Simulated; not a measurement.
# Mo2S2, PBE: a self-consistent calculation at fixed positions

Program: an electronic-structure code (development build), plane waves with its own PAW datasets. The cell is a known structure type with other elements put in, at an estimated volume. It was generated, and needn't be a real material.

## Input

Lengths are in Å, energies in eV and positions fractional. Keys for the starting density, mixing and convergence are left out.

```yaml
crystal:
  lattice:
    - [3.75718252, 0.0, 0.0]
    - [-1.87859126, 3.25381641, 0.0]
    - [0.0, 0.0, 6.0143728]
  atoms:
    - { symbol: Mo, position: [0.3333, 0.6667, 0.0] }
    - { symbol: Mo, position: [0.6666, 0.3333, 0.5] }
    - { symbol: S, position: [0.3333, 0.6667, 0.3821] }
    - { symbol: S, position: [0.6666, 0.3333, 0.8821] }
kpoints:
  mp_grid: { grid: [6, 6, 3], shift: [0.0, 0.0, 0.0] }
magnetization:
  spin_polarized: false
scf:
  occupations: { method: fermi_dirac, width: 0.0653 }
  lower_state_search: "off"
hamiltonian:
  pseudopotentials: { kind: paw }
  xc: pbe
basis:
  ecutwfc: 420
```

## Result

- Free energy: -11715.7876 eV per cell, -2928.9469 eV per atom (its zero depends on the PAW datasets)
- Energy extrapolated to zero smearing: -11715.7569 eV per cell
- Valence electrons: 40
- k-points at the start of the run: 26
- Spin: not polarised

Electrons near each atom are the smooth valence density's integral over a sphere (radii in Å: Mo 1.40, S 1.32). The spheres may overlap, only waves up to 11 Å⁻¹ are summed, and the values aren't ionic charges.

| Atom | Electrons |
|---|---|
| Mo 1 | 13.00 |
| Mo 2 | 13.00 |
| S 3 | 5.97 |
| S 4 | 5.97 |

Long-wave Fourier components of the smooth valence density, as its integral over the cell times exp(-iG·r), in electrons:

| h k l | d, Å | Re | Im |
|---|---|---|---|
| 0 1 0 | 3.254 | -11.3 | 0.00 |
| 1 0 0 | 3.254 | -11.3 | 0.00 |
| 1 -1 0 | 3.254 | -11.3 | 0.00 |
| 0 0 2 | 3.007 | 16.0 | 5.23 |
| 0 1 1 | 2.862 | 2.84 | 9.66 |
| 0 1 -1 | 2.862 | -2.84 | 9.66 |
| 1 0 1 | 2.862 | -2.84 | -9.66 |
| 1 0 -1 | 2.862 | 2.84 | -9.66 |
| 1 -1 1 | 2.862 | 2.84 | 9.66 |
| 1 -1 -1 | 2.862 | -2.84 | 9.66 |
| 0 1 2 | 2.208 | -5.38 | -1.19 |
| 0 1 -2 | 2.208 | -5.38 | 1.19 |
| 1 0 2 | 2.208 | -5.38 | -1.19 |
| 1 0 -2 | 2.208 | -5.38 | 1.19 |

This state isn't known to be the ground state.
